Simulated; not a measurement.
# Fe3O8Cd2, r2SCAN: a self-consistent calculation at fixed positions

Program: an electronic-structure code (development build), plane waves with its own PAW datasets. The cell is a known structure type with other elements put in, then strained and with its atoms displaced. It was generated, and needn't be a real material.

## Input

Lengths are in Å, energies in eV and positions fractional. Keys for the starting density, mixing and convergence are left out.

```yaml
crystal:
  lattice:
    - [0.044348, 5.741097, -0.093926]
    - [5.09727, -2.829293, -0.037911]
    - [1.633733, 0.087757, -4.652092]
  atoms:
    - { symbol: Fe, position: [0.241921, 0.994336, 0.003729] }
    - { symbol: Fe, position: [0.737525, 0.994816, 0.028043] }
    - { symbol: O, position: [0.082783, 0.170244, 0.086651] }
    - { symbol: O, position: [0.90291, 0.829883, 0.918667] }
    - { symbol: Fe, position: [0.016416, 0.012751, 0.504377] }
    - { symbol: O, position: [0.331715, 0.193637, 0.596504] }
    - { symbol: O, position: [0.15013, 0.822733, 0.396615] }
    - { symbol: O, position: [0.680618, 0.834647, 0.398225] }
    - { symbol: O, position: [0.830233, 0.170122, 0.610327] }
    - { symbol: Cd, position: [0.711457, 0.427542, 0.350601] }
    - { symbol: Cd, position: [0.287229, 0.572729, 0.644604] }
    - { symbol: O, position: [0.616486, 0.220795, 0.050421] }
    - { symbol: O, position: [0.391757, 0.787073, 0.928649] }
kpoints:
  mp_grid: { grid: [4, 4, 4], shift: [0.0, 0.5, 0.5] }
magnetization:
  spin_polarized: false
scf:
  occupations: { method: fermi_dirac }
  lower_state_search: "off"
hamiltonian:
  pseudopotentials: { kind: paw }
  xc: r2scan
basis:
  ecutwfc: 500
```

## Result

- Free energy: -34534.8218 eV per cell, -2656.5248 eV per atom (its zero depends on the PAW datasets)
- Energy extrapolated to zero smearing: -34534.6176 eV per cell
- Valence electrons: 136
- k-points at the start of the run: 32
- Spin: not polarised

Electrons near each atom are the smooth valence density's integral over a sphere (radii in Å: Fe 1.40, O 0.95, Cd 1.40). The spheres may overlap, only waves up to 11 Å⁻¹ are summed, and the values aren't ionic charges.

| Atom | Electrons |
|---|---|
| Fe 1 | 17.48 |
| Fe 2 | 17.93 |
| O 3 | 5.82 |
| O 4 | 5.80 |
| Fe 5 | 17.62 |
| O 6 | 5.81 |
| O 7 | 5.79 |
| O 8 | 5.81 |
| O 9 | 5.72 |
| Cd 10 | 18.95 |
| Cd 11 | 18.91 |
| O 12 | 5.71 |
| O 13 | 5.69 |

Long-wave Fourier components of the smooth valence density, as its integral over the cell times exp(-iG·r), in electrons:

| h k l | d, Å | Re | Im |
|---|---|---|---|
| 1 0 0 | 4.934 | 7.02 | -0.32 |
| 1 -1 0 | 4.918 | 7.96 | 0.19 |
| 0 1 0 | 4.802 | 27.8 | -0.51 |
| 0 0 1 | 4.623 | -4.58 | -2.04 |
| 0 1 1 | 4.120 | 20.6 | -0.38 |
| 1 0 1 | 3.784 | 16.5 | 1.46 |
| 1 -1 -1 | 3.652 | 12.4 | 0.26 |
| 1 -1 1 | 3.141 | -29.3 | -0.24 |
| 1 0 -1 | 3.073 | -30.6 | 2.20 |
| 0 1 -1 | 2.870 | 30.7 | 3.31 |
| 2 -1 0 | 2.869 | 15.4 | -3.68 |
| 1 1 1 | 2.828 | -32.6 | 0.59 |
| 1 1 0 | 2.800 | 30.3 | -0.44 |
| 1 -2 0 | 2.791 | 29.8 | 1.78 |

This state isn't known to be the ground state.
